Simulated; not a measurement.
# ZnPt, PBE: a self-consistent calculation at fixed positions

Program: an electronic-structure code (development build), plane waves with its own PAW datasets. The cell is a known structure type with other elements put in, then strained and with its atoms displaced. It was generated, and needn't be a real material.

## Input

Lengths are in Å, energies in eV and positions fractional. Keys for the starting density, mixing and convergence are left out.

```yaml
crystal:
  lattice:
    - [2.754185, -2.1e-05, -0.00019]
    - [-2.1e-05, 2.754215, 5.4e-05]
    - [-0.000228, 6.4e-05, 3.303041]
  atoms:
    - { symbol: Zn, position: [0.017946, 0.005667, 0.01353] }
    - { symbol: Pt, position: [0.553075, 0.481108, 0.50839] }
kpoints:
  mp_grid: { grid: [6, 6, 5], shift: [0.5, 0.5, 0.0] }
magnetization:
  spin_polarized: false
scf:
  occupations: { method: fermi_dirac }
  lower_state_search: "off"
hamiltonian:
  pseudopotentials: { kind: paw }
  xc: pbe
basis:
  ecutwfc: 420
```

## Result

- Free energy: -15842.6216 eV per cell, -7921.3108 eV per atom (its zero depends on the PAW datasets)
- Energy extrapolated to zero smearing: -15842.6103 eV per cell
- Valence electrons: 30
- k-points at the start of the run: 90
- Spin: not polarised

Electrons near each atom are the smooth valence density's integral over a sphere (radii in Å: Zn 1.40, Pt 1.40). The spheres may overlap, only waves up to 11 Å⁻¹ are summed, and the values aren't ionic charges.

| Atom | Electrons |
|---|---|
| Zn 1 | 12.03 |
| Pt 2 | 17.43 |

Long-wave Fourier components of the smooth valence density, as its integral over the cell times exp(-iG·r), in electrons:

| h k l | d, Å | Re | Im |
|---|---|---|---|
| 0 0 1 | 3.303 | -2.95 | -0.13 |
| 0 1 0 | 2.754 | -1.89 | -1.48 |
| 1 0 0 | 2.754 | -1.45 | 2.38 |
| 1 0 -1 | 2.115 | 13.4 | -2.12 |
| 0 1 1 | 2.115 | 13.6 | -0.34 |
| 0 1 -1 | 2.115 | 13.5 | 1.52 |
| 1 0 1 | 2.115 | 13.0 | -3.94 |
| 1 -1 0 | 1.948 | 11.7 | -3.14 |
| 1 1 0 | 1.948 | 12.1 | -2.22 |
| 1 -1 -1 | 1.678 | 1.32 | 1.78 |
| 1 1 -1 | 1.678 | 1.02 | 0.38 |
| 1 1 1 | 1.678 | 0.98 | -0.08 |
| 1 -1 1 | 1.677 | 1.46 | 1.28 |
| 0 0 2 | 1.651 | 9.48 | -1.35 |

This state isn't known to be the ground state.
